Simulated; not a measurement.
# Mn4P4Rb4, PBE: a self-consistent calculation at fixed positions

Program: an electronic-structure code (development build), plane waves with its own PAW datasets. The cell is disordered. It was generated, and needn't be a real material.

## Input

Lengths are in Å, energies in eV and positions fractional. Keys for the starting density, mixing and convergence are left out.

```yaml
crystal:
  lattice:
    - [6.662159, -0.720177, -0.730579]
    - [-0.38541, 6.360455, -0.114169]
    - [-0.791549, -0.345882, 7.793946]
  atoms:
    - { symbol: Mn, position: [0.074176, 0.66526, 0.550496] }
    - { symbol: Mn, position: [0.352891, 0.017899, 0.530573] }
    - { symbol: Mn, position: [0.664798, 0.204801, 0.992366] }
    - { symbol: Mn, position: [0.029746, 0.623315, 0.198648] }
    - { symbol: P, position: [0.426463, 0.525132, 0.616008] }
    - { symbol: P, position: [0.119756, 0.292989, 0.483787] }
    - { symbol: P, position: [0.88639, 0.502871, 0.877738] }
    - { symbol: P, position: [0.739686, 0.234866, 0.347779] }
    - { symbol: Rb, position: [0.29726, 0.250101, 0.174074] }
    - { symbol: Rb, position: [0.643723, 0.754281, 0.361423] }
    - { symbol: Rb, position: [0.950705, 0.064153, 0.753992] }
    - { symbol: Rb, position: [0.331716, 0.740047, 0.934226] }
kpoints:
  mp_grid: { grid: [3, 3, 3], shift: [0.5, 0.5, 0.0] }
magnetization:
  spin_polarized: false
scf:
  occupations: { method: fermi_dirac }
  lower_state_search: "off"
hamiltonian:
  pseudopotentials: { kind: paw }
  xc: pbe
basis:
  ecutwfc: 420
```

## Result

- Free energy: -31672.1228 eV per cell, -2639.3436 eV per atom (its zero depends on the PAW datasets)
- Energy extrapolated to zero smearing: -31671.6085 eV per cell
- Valence electrons: 116
- k-points at the start of the run: 14
- Spin: not polarised

Electrons near each atom are the smooth valence density's integral over a sphere (radii in Å: Mn 1.40, P 1.39, Rb 1.40). The spheres may overlap, only waves up to 11 Å⁻¹ are summed, and the values aren't ionic charges.

| Atom | Electrons |
|---|---|
| Mn 1 | 14.16 |
| Mn 2 | 13.96 |
| Mn 3 | 13.97 |
| Mn 4 | 13.98 |
| P 5 | 4.23 |
| P 6 | 4.48 |
| P 7 | 4.24 |
| P 8 | 4.19 |
| Rb 9 | 7.55 |
| Rb 10 | 7.54 |
| Rb 11 | 7.54 |
| Rb 12 | 7.54 |

Long-wave Fourier components of the smooth valence density, as the integral over the cell of the density times exp(-iG·r), in electrons:

| h k l | d, Å | Re | Im |
|---|---|---|---|
| 0 0 1 | 7.646 | -9.74 | -5.63 |
| 1 0 0 | 6.493 | 9.37 | -11.1 |
| 0 1 0 | 6.260 | -1.62 | 3.91 |
| 1 0 -1 | 5.577 | -6.96 | 19.1 |
| 0 1 -1 | 5.079 | -6.85 | -25.1 |
| 1 -1 0 | 4.976 | -31.8 | -15.7 |
| 0 1 1 | 4.638 | -3.64 | -5.01 |
| 1 0 1 | 4.495 | -3.26 | 16.5 |
| 1 -1 -1 | 4.357 | -1.69 | 4.66 |
| 1 1 0 | 4.149 | -5.89 | 15.3 |
| 1 -1 1 | 4.006 | -11.9 | 7.15 |
| 1 1 -1 | 3.995 | 8.70 | -9.92 |
| 0 0 2 | 3.823 | 18.9 | -8.97 |
| 1 0 -2 | 3.656 | 1.88 | 3.96 |

This state isn't known to be the ground state. Spin polarisation was switched off, and a magnetic state may lie much lower.
